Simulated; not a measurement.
# Li2ZnSiS4BaSnAg2Se4, PBE: a self-consistent calculation at fixed positions

Program: an electronic-structure code (development build), plane waves with its own PAW datasets. The cell is a stack of two films. It was generated, and needn't be a real material.

## Input

Lengths are in Å, energies in eV and positions fractional. Keys for the starting density, mixing and convergence are left out.

```yaml
crystal:
  lattice:
    - [6.233271, 0.01347, 0.019357]
    - [-2.617582, 5.636882, -0.016025]
    - [0.035773, -0.016019, 11.548643]
  atoms:
    - { symbol: Li, position: [0.411162, 0.222424, 0.066973] }
    - { symbol: Li, position: [0.713037, 0.933653, 0.243746] }
    - { symbol: Zn, position: [0.362168, 0.277971, 0.333714] }
    - { symbol: Si, position: [0.066181, 0.578619, 0.15872] }
    - { symbol: S, position: [0.273012, 0.75005, 0.284203] }
    - { symbol: S, position: [0.229131, 0.769305, 0.027244] }
    - { symbol: S, position: [0.058534, 0.21821, 0.138633] }
    - { symbol: S, position: [0.709375, 0.553762, 0.170168] }
    - { symbol: Ba, position: [0.324396, 0.632044, 0.611991] }
    - { symbol: Sn, position: [0.606998, 0.362323, 0.874964] }
    - { symbol: Ag, position: [0.657288, 0.296143, 0.448796] }
    - { symbol: Ag, position: [0.988937, 0.9717, 0.772966] }
    - { symbol: Se, position: [0.629843, 0.735351, 0.905266] }
    - { symbol: Se, position: [0.99174, 0.384761, 0.871682] }
    - { symbol: Se, position: [0.859618, 0.710387, 0.534518] }
    - { symbol: Se, position: [0.393002, 0.168774, 0.686328] }
kpoints:
  mp_grid: { grid: [3, 3, 2], shift: [0.0, 0.5, 0.0] }
magnetization:
  spin_polarized: false
scf:
  occupations: { method: fermi_dirac }
  lower_state_search: "off"
hamiltonian:
  pseudopotentials: { kind: paw }
  xc: pbe
basis:
  ecutwfc: 420
```

## Result

- Free energy: -57008.5970 eV per cell, -3563.0373 eV per atom (its zero depends on the PAW datasets)
- Energy extrapolated to zero smearing: -57008.4694 eV per cell
- Valence electrons: 172
- k-points at the start of the run: 10
- Spin: not polarised

Electrons near each atom are the smooth valence density's integral over a sphere (radii in Å: Li 1.40, Zn 1.40, Si 1.40, S 1.32, Ba 1.40, Sn 1.40, Ag 1.40, Se 1.40). The spheres may overlap, only waves up to 11 Å⁻¹ are summed, and the values aren't ionic charges.

| Atom | Electrons |
|---|---|
| Li 1 | 2.90 |
| Li 2 | 2.59 |
| Zn 3 | 11.07 |
| Si 4 | 4.59 |
| S 5 | 5.50 |
| S 6 | 5.47 |
| S 7 | 5.32 |
| S 8 | 5.35 |
| Ba 9 | 7.33 |
| Sn 10 | 12.58 |
| Ag 11 | 18.07 |
| Ag 12 | 18.00 |
| Se 13 | 15.11 |
| Se 14 | 15.01 |
| Se 15 | 14.92 |
| Se 16 | 15.06 |

Long-wave Fourier components of the smooth valence density, as its integral over the cell times exp(-iG·r), in electrons:

| h k l | d, Å | Re | Im |
|---|---|---|---|
| 0 0 1 | 11.548 | -0.26 | 32.3 |
| 0 0 2 | 5.774 | -4.34 | 26.9 |
| 1 0 0 | 5.659 | -6.14 | 14.6 |
| 0 1 0 | 5.643 | -13.7 | -14.5 |
| 1 -1 0 | 5.243 | 18.4 | -33.2 |
| 1 0 1 | 5.091 | 2.82 | 9.14 |
| 0 1 -1 | 5.075 | -0.89 | -3.70 |
| 1 0 -1 | 5.073 | 16.9 | -12.6 |
| 0 1 1 | 5.064 | -5.66 | 17.8 |
| 1 -1 1 | 4.786 | 3.89 | 42.6 |
| 1 -1 -1 | 4.762 | -1.27 | 13.7 |
| 1 0 2 | 4.051 | -30.4 | 18.8 |
| 0 1 -2 | 4.041 | -40.8 | 26.2 |
| 1 0 -2 | 4.033 | 14.2 | 31.9 |

This state isn't known to be the ground state.
